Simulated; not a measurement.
# Tl2K2P2, r2SCAN: a self-consistent calculation at fixed positions

Program: an electronic-structure code (development build), plane waves with its own PAW datasets. The cell is a known structure type with other elements put in, at an estimated volume. It was generated, and needn't be a real material.

## Input

Lengths are in Å, energies in eV and positions fractional. Keys for the starting density, mixing and convergence are left out.

```yaml
crystal:
  lattice:
    - [0.0, 3.740564, 0.0]
    - [6.647482, -1.870282, 0.0]
    - [1.844271, 0.0, -6.226154]
  atoms:
    - { symbol: Tl, position: [0.362, 0.724, 0.851] }
    - { symbol: Tl, position: [0.638, 0.276, 0.149] }
    - { symbol: K, position: [0.128, 0.256, 0.654] }
    - { symbol: K, position: [0.872, 0.744, 0.346] }
    - { symbol: P, position: [0.748, 0.496, 0.76] }
    - { symbol: P, position: [0.252, 0.504, 0.24] }
kpoints:
  mp_grid: { grid: [5, 3, 3], shift: [0.0, 0.0, 0.5] }
magnetization:
  spin_polarized: false
scf:
  occupations: { method: gaussian, width: 0.2877 }
  lower_state_search: "off"
hamiltonian:
  pseudopotentials: { kind: paw }
  xc: r2scan
basis:
  ecutwfc: 500
```

## Result

- Free energy: -27518.5515 eV per cell, -4586.4252 eV per atom (its zero depends on the PAW datasets)
- Energy extrapolated to zero smearing: -27518.4947 eV per cell
- Valence electrons: 54
- k-points at the start of the run: 23
- Spin: not polarised

Electrons near each atom are the smooth valence density's integral over a sphere (radii in Å: Tl 1.40, K 1.40, P 1.39). The spheres may overlap, only waves up to 11 Å⁻¹ are summed, and the values aren't ionic charges.

| Atom | Electrons |
|---|---|
| Tl 1 | 11.47 |
| Tl 2 | 11.47 |
| K 3 | 8.04 |
| K 4 | 8.04 |
| P 5 | 4.69 |
| P 6 | 4.69 |

Long-wave Fourier components of the smooth valence density, as its integral over the cell times exp(-iG·r), in electrons:

| h k l | d, Å | Re | Im |
|---|---|---|---|
| 0 1 0 | 6.374 | -12.4 | 0.00 |
| 0 0 1 | 6.226 | 4.92 | 0.00 |
| 0 1 1 | 5.263 | -6.56 | 0.00 |
| 0 1 -1 | 3.931 | 2.09 | 0.00 |
| 1 0 0 | 3.589 | -2.72 | 0.00 |
| 1 -1 0 | 3.589 | -2.72 | 0.00 |
| 0 2 1 | 3.234 | 0.69 | 0.00 |
| 1 0 1 | 3.223 | 1.31 | 0.00 |
| 1 -1 -1 | 3.223 | 1.31 | 0.00 |
| 0 2 0 | 3.187 | -20.3 | 0.00 |
| 0 1 2 | 3.175 | -18.9 | 0.00 |
| 0 0 2 | 3.113 | -12.0 | 0.00 |
| 1 0 -1 | 3.007 | -20.2 | 0.00 |
| 1 -1 1 | 3.007 | -20.2 | 0.00 |

This state isn't known to be the ground state.
